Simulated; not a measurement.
# CuCd2P2O8, PBE: a self-consistent calculation at fixed positions

Program: an electronic-structure code (development build), plane waves with its own PAW datasets. The cell is disordered. It was generated, and needn't be a real material.

## Input

Lengths are in Å, energies in eV and positions fractional. Keys for the starting density, mixing and convergence are left out.

```yaml
crystal:
  lattice:
    - [5.017708, 0.015891, 0.384246]
    - [-0.063621, 5.884739, 0.071018]
    - [1.381289, -0.791023, 6.015777]
  atoms:
    - { symbol: Cu, position: [0.547486, 0.428489, 0.89253] }
    - { symbol: Cd, position: [0.635486, 0.160584, 0.235705] }
    - { symbol: Cd, position: [0.201938, 0.912777, 0.033549] }
    - { symbol: P, position: [0.889093, 0.663806, 0.423415] }
    - { symbol: P, position: [0.364005, 0.522749, 0.561686] }
    - { symbol: O, position: [0.927079, 0.763527, 0.773748] }
    - { symbol: O, position: [0.100496, 0.32347, 0.249158] }
    - { symbol: O, position: [0.670927, 0.02232, 0.807516] }
    - { symbol: O, position: [0.355031, 0.65207, 0.256837] }
    - { symbol: O, position: [0.019704, 0.495557, 0.970014] }
    - { symbol: O, position: [0.729208, 0.738966, 0.095906] }
    - { symbol: O, position: [0.008124, 0.184569, 0.816339] }
    - { symbol: O, position: [0.526717, 0.919831, 0.553688] }
kpoints:
  mp_grid: { grid: [4, 3, 3], shift: [0.0, 0.0, 0.5] }
magnetization:
  spin_polarized: false
scf:
  occupations: { method: fermi_dirac }
  lower_state_search: "off"
hamiltonian:
  pseudopotentials: { kind: paw }
  xc: pbe
basis:
  ecutwfc: 420
```

## Result

- Free energy: -29156.3990 eV per cell, -2242.7999 eV per atom (its zero depends on the PAW datasets)
- Energy extrapolated to zero smearing: -29156.2663 eV per cell
- Valence electrons: 117
- k-points at the start of the run: 19
- Spin: not polarised

Electrons near each atom are the smooth valence density's integral over a sphere (radii in Å: Cu 1.40, Cd 1.40, P 1.39, O 0.95). The spheres may overlap, only waves up to 11 Å⁻¹ are summed, and the values aren't ionic charges.

| Atom | Electrons |
|---|---|
| Cu 1 | 17.97 |
| Cd 2 | 18.49 |
| Cd 3 | 18.48 |
| P 4 | 3.94 |
| P 5 | 3.98 |
| O 6 | 5.31 |
| O 7 | 5.35 |
| O 8 | 5.28 |
| O 9 | 5.40 |
| O 10 | 5.27 |
| O 11 | 5.34 |
| O 12 | 5.26 |
| O 13 | 5.32 |

Long-wave Fourier components of the smooth valence density, as the integral over the cell of the density times exp(-iG·r), in electrons:

| h k l | d, Å | Re | Im |
|---|---|---|---|
| 0 0 1 | 5.902 | 35.3 | -6.32 |
| 0 1 0 | 5.842 | 4.66 | -2.54 |
| 1 0 0 | 4.807 | -13.9 | 5.96 |
| 0 1 -1 | 4.429 | 4.72 | 7.04 |
| 1 0 1 | 4.423 | -0.43 | -1.46 |
| 0 1 1 | 3.921 | -5.30 | -8.48 |
| 1 1 0 | 3.767 | 15.4 | 9.04 |
| 1 -1 0 | 3.659 | -7.86 | -10.3 |
| 1 -1 1 | 3.640 | 10.3 | -1.58 |
| 1 1 1 | 3.423 | 21.9 | -3.85 |
| 1 0 -1 | 3.282 | 5.23 | -7.61 |
| 1 1 -1 | 2.975 | 14.1 | -8.07 |
| 0 0 2 | 2.951 | -5.72 | 8.72 |
| 1 0 2 | 2.932 | -3.53 | -22.0 |

This state isn't known to be the ground state.
